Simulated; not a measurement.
# Te2Au2Rb2, r2SCAN: a self-consistent calculation at fixed positions

Program: an electronic-structure code (development build), plane waves with its own PAW datasets. The cell matches entry 1510283 of the Crystallography Open Database, at 0.965 times its volume per atom.

## Input

Lengths are in Å, energies in eV and positions fractional. Keys for the starting density, mixing and convergence are left out.

```yaml
crystal:
  lattice:
    - [5.86655705, 0.0, 0.0]
    - [0.0, 5.01859446, 0.0]
    - [0.0, 0.0, 7.12071152]
  atoms:
    - { symbol: Te, position: [0.25, 0.0, 0.2965] }
    - { symbol: Te, position: [0.75, 0.0, 0.7035] }
    - { symbol: Au, position: [0.0, 0.0, 0.0] }
    - { symbol: Au, position: [0.5, 0.0, 0.0] }
    - { symbol: Rb, position: [0.25, 0.5, 0.7073] }
    - { symbol: Rb, position: [0.75, 0.5, 0.2927] }
kpoints:
  mp_grid: { grid: [3, 4, 3], shift: [0.0, 0.0, 0.0] }
magnetization:
  spin_polarized: false
scf:
  occupations: { method: tetrahedron }
  lower_state_search: "off"
hamiltonian:
  pseudopotentials: { kind: paw }
  xc: r2scan
basis:
  ecutwfc: 500
```

## Result

- Free energy: -46877.2632 eV per cell, -7812.8772 eV per atom (its zero depends on the PAW datasets)
- Valence electrons: 88
- k-points at the start of the run: 12
- Spin: not polarised

Electrons near each atom are the smooth valence density's integral over a sphere (radii in Å: Te 1.40, Au 1.40, Rb 1.40). The spheres may overlap, only waves up to 11 Å⁻¹ are summed, and the values aren't ionic charges.

| Atom | Electrons |
|---|---|
| Te 1 | 14.24 |
| Te 2 | 14.24 |
| Au 3 | 17.96 |
| Au 4 | 17.96 |
| Rb 5 | 7.46 |
| Rb 6 | 7.46 |

Long-wave Fourier components of the smooth valence density, as its integral over the cell times exp(-iG·r), in electrons:

| h k l | d, Å | Re | Im |
|---|---|---|---|
| 0 0 1 | 7.121 | 22.4 | 0.00 |
| 0 1 0 | 5.019 | 44.6 | 0.00 |
| 1 0 1 | 4.528 | -12.1 | 0.00 |
| 1 0 -1 | 4.528 | 12.1 | 0.00 |
| 0 1 1 | 4.102 | 25.3 | 0.00 |
| 0 1 -1 | 4.102 | 25.3 | 0.00 |
| 0 0 2 | 3.560 | -0.02 | 0.00 |
| 1 1 1 | 3.362 | -28.8 | 0.00 |
| 1 1 -1 | 3.362 | 28.8 | 0.00 |
| 1 -1 1 | 3.362 | -28.8 | 0.00 |
| 1 -1 -1 | 3.362 | 28.8 | 0.00 |
| 1 0 2 | 3.044 | 6.31 | 0.00 |
| 1 0 -2 | 3.044 | -6.31 | 0.00 |
| 2 0 0 | 2.933 | -3.52 | 0.00 |

This state isn't known to be the ground state.
